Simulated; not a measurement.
# Te4Au2I2, r2SCAN: a self-consistent calculation at fixed positions

Program: an electronic-structure code (development build), plane waves with its own PAW datasets. The cell is disordered. It was generated, and needn't be a real material.

## Input

Lengths are in Å, energies in eV and positions fractional. Keys for the starting density, mixing and convergence are left out.

```yaml
crystal:
  lattice:
    - [6.593355, 1.131484, -0.421679]
    - [0.477965, 6.485675, -0.579067]
    - [0.025206, 1.140133, 6.484932]
  atoms:
    - { symbol: Te, position: [0.597978, 0.856047, 0.384844] }
    - { symbol: Te, position: [0.707283, 0.129103, 0.823743] }
    - { symbol: Te, position: [0.525282, 0.378622, 0.303239] }
    - { symbol: Te, position: [0.355904, 0.587055, 0.727761] }
    - { symbol: Au, position: [0.067054, 0.941101, 0.382025] }
    - { symbol: Au, position: [0.237938, 0.181336, 0.9889] }
    - { symbol: I, position: [0.961392, 0.420581, 0.544838] }
    - { symbol: I, position: [0.786515, 0.615113, 0.975995] }
kpoints:
  mp_grid: { grid: [3, 3, 3], shift: [0.5, 0.0, 0.5] }
magnetization:
  spin_polarized: false
scf:
  occupations: { method: fermi_dirac, width: 0.0128 }
  lower_state_search: "off"
hamiltonian:
  pseudopotentials: { kind: paw }
  xc: r2scan
basis:
  ecutwfc: 500
```

## Result

- Free energy: -69356.5066 eV per cell, -8669.5633 eV per atom (its zero depends on the PAW datasets)
- Energy extrapolated to zero smearing: -69356.5026 eV per cell
- Valence electrons: 136
- k-points at the start of the run: 14
- Spin: not polarised

Electrons near each atom are the smooth valence density's integral over a sphere (radii in Å: Te 1.40, Au 1.40, I 1.40). The spheres may overlap, only waves up to 11 Å⁻¹ are summed, and the values aren't ionic charges.

| Atom | Electrons |
|---|---|
| Te 1 | 13.80 |
| Te 2 | 13.81 |
| Te 3 | 13.85 |
| Te 4 | 13.81 |
| Au 5 | 17.57 |
| Au 6 | 17.56 |
| I 7 | 14.97 |
| I 8 | 14.99 |

Long-wave Fourier components of the smooth valence density, as its integral over the cell times exp(-iG·r), in electrons:

| h k l | d, Å | Re | Im |
|---|---|---|---|
| 0 0 1 | 6.552 | -5.90 | -0.08 |
| 1 0 0 | 6.490 | -2.72 | 6.90 |
| 0 1 0 | 6.301 | -4.99 | -8.04 |
| 1 1 0 | 5.215 | -2.55 | -6.74 |
| 0 1 1 | 4.774 | 4.90 | -26.2 |
| 1 0 -1 | 4.734 | -6.95 | -2.56 |
| 1 0 1 | 4.496 | -7.86 | 2.07 |
| 0 1 -1 | 4.340 | -5.37 | 0.79 |
| 1 1 1 | 4.156 | -23.8 | -1.70 |
| 1 -1 0 | 4.046 | 15.1 | -3.89 |
| 1 1 -1 | 4.008 | -12.7 | -0.97 |
| 1 -1 -1 | 3.595 | 37.0 | 5.77 |
| 1 -1 1 | 3.307 | -5.42 | -33.6 |
| 0 0 2 | 3.276 | 10.8 | 33.0 |

This state isn't known to be the ground state.
